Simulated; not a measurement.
# Sc4S4, r2SCAN: a self-consistent calculation at fixed positions

Program: an electronic-structure code (development build), plane waves with its own PAW datasets. The cell is strained, with displaced atoms. It was generated, and needn't be a real material.

## Input

Lengths are in Å, energies in eV and positions fractional. Keys for the starting density, mixing and convergence are left out.

```yaml
crystal:
  lattice:
    - [-2.659281, 0.178498, 2.69988]
    - [2.717212, -5.06589, 2.400815]
    - [2.476091, 5.181766, 2.873687]
  atoms:
    - { symbol: Sc, position: [0.012354, 0.225032, 0.739202] }
    - { symbol: Sc, position: [0.009907, 0.699798, 0.24322] }
    - { symbol: Sc, position: [0.479104, 0.253328, 0.260638] }
    - { symbol: Sc, position: [0.502812, 0.744934, 0.706286] }
    - { symbol: S, position: [0.050735, 0.976354, 0.989463] }
    - { symbol: S, position: [0.961897, 0.482565, 0.524773] }
    - { symbol: S, position: [0.540979, 0.025981, 0.522047] }
    - { symbol: S, position: [0.458324, 0.540481, 0.044067] }
kpoints:
  mp_grid: { grid: [5, 3, 3], shift: [0.0, 0.0, 0.0] }
magnetization:
  spin_polarized: false
scf:
  occupations: { method: fermi_dirac }
  lower_state_search: "off"
hamiltonian:
  pseudopotentials: { kind: paw }
  xc: r2scan
basis:
  ecutwfc: 500
```

## Result

- Free energy: -12200.2485 eV per cell, -1525.0311 eV per atom (its zero depends on the PAW datasets)
- Energy extrapolated to zero smearing: -12200.1743 eV per cell
- Valence electrons: 68
- k-points at the start of the run: 23
- Spin: not polarised

Electrons near each atom are the smooth valence density's integral over a sphere (radii in Å: Sc 1.40, S 1.32). The spheres may overlap, only waves up to 11 Å⁻¹ are summed, and the values aren't ionic charges.

| Atom | Electrons |
|---|---|
| Sc 1 | 9.75 |
| Sc 2 | 9.92 |
| Sc 3 | 9.61 |
| Sc 4 | 9.75 |
| S 5 | 5.51 |
| S 6 | 5.65 |
| S 7 | 5.66 |
| S 8 | 5.68 |

Long-wave Fourier components of the smooth valence density, as the integral over the cell of the density times exp(-iG·r), in electrons:

| h k l | d, Å | Re | Im |
|---|---|---|---|
| 0 0 1 | 6.080 | -3.50 | 0.07 |
| 0 1 0 | 5.906 | -1.86 | 0.31 |
| 0 1 -1 | 5.104 | -0.08 | -3.31 |
| 1 0 0 | 3.776 | -0.01 | -2.26 |
| 0 1 1 | 3.699 | 0.31 | 6.27 |
| 1 0 1 | 3.310 | 0.93 | -2.05 |
| 1 -1 0 | 3.248 | -0.20 | 0.42 |
| 1 -1 1 | 3.185 | -14.5 | 0.01 |
| 0 1 -2 | 3.128 | -2.24 | -0.67 |
| 1 1 0 | 3.118 | -1.38 | -0.52 |
| 1 0 -1 | 3.114 | 3.35 | -4.16 |
| 0 2 -1 | 3.056 | 3.69 | 0.27 |
| 0 0 2 | 3.040 | -14.2 | -6.74 |
| 0 2 0 | 2.953 | -13.7 | -6.65 |

This state isn't known to be the ground state.
